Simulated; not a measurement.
# Fe2S2, PBE +U: a self-consistent calculation at fixed positions

Program: an electronic-structure code (development build), plane waves with its own PAW datasets. The cell is a known structure type with other elements put in, at an estimated volume. It was generated, and needn't be a real material.

## Input

Lengths are in Å, energies in eV and positions fractional. Keys for the starting density, mixing and convergence are left out.

```yaml
crystal:
  lattice:
    - [5.06088307, 2.53044154, 2.53044154]
    - [2.53044154, 5.06088307, 2.53044154]
    - [2.53044154, 2.53044154, 5.06088307]
  atoms:
    - { symbol: Fe, position: [0.0, 0.0, 0.0], spin: 4.0 }
    - { symbol: Fe, position: [0.5, 0.5, 0.5], spin: 4.0 }
    - { symbol: S, position: [0.25, 0.25, 0.25] }
    - { symbol: S, position: [0.75, 0.75, 0.75] }
kpoints:
  mp_grid: { grid: [6, 6, 6], shift: [0.5, 0.5, 0.5] }
magnetization:
  spin_polarized: true
scf:
  occupations: { method: fermi_dirac }
hamiltonian:
  pseudopotentials: { kind: paw }
  xc: pbe
  hubbard:
    sites: [{ species: Fe, l: d, u_eff: 4.73 }]
    projectors: all-electron-ortho-atomic
basis:
  ecutwfc: 420
```

## Result

- Free energy: -10762.8574 eV per cell, -2690.7144 eV per atom (its zero depends on the PAW datasets)
- Energy extrapolated to zero smearing: -10762.8574 eV per cell
- Valence electrons: 44
- k-points at the start of the run: 108 (the crystal's symmetry wasn't imposed)
- Spin: collinear
- Total spin moment of the cell: about 0.0 μB

Electrons near each atom are the smooth valence density's integral over a sphere (radii in Å: Fe 1.40, S 1.32). The spheres may overlap, only waves up to 11 Å⁻¹ are summed, and the values aren't ionic charges. The spin moments are the program's own, from other spheres that don't overlap.

| Atom | Electrons | Spin moment, μB |
|---|---|---|
| Fe 1 | 15.13 | -3.49 |
| Fe 2 | 15.13 | 3.49 |
| S 3 | 5.51 | 0.00 |
| S 4 | 5.51 | 0.00 |

Long-wave Fourier components of the smooth valence density, as the integral over the cell of the density times exp(-iG·r), in electrons:

| h k l | d, Å | Re | Im |
|---|---|---|---|
| 0 1 0 | 3.052 | 0.09 | 0.00 |
| 0 0 1 | 3.052 | -0.09 | 0.00 |
| 2 2 2 | 2.922 | 17.1 | 0.00 |
| 0 1 1 | 2.922 | 17.3 | 0.00 |
| 1 0 1 | 2.922 | 17.2 | 0.00 |
| 1 1 0 | 2.922 | 17.2 | 0.00 |
| 1 1 2 | 2.530 | 24.0 | 0.00 |
| 1 2 1 | 2.530 | 24.1 | 0.00 |
| 2 1 1 | 2.530 | 24.1 | 0.00 |
| 2 1 2 | 2.322 | 0.10 | 0.00 |
| 2 2 1 | 2.322 | -0.10 | 0.00 |
| 2 3 2 | 1.948 | 0.11 | 0.00 |
| 2 2 3 | 1.948 | -0.11 | 0.00 |
| 2 3 3 | 1.789 | 15.9 | 0.00 |

This state isn't known to be the ground state.
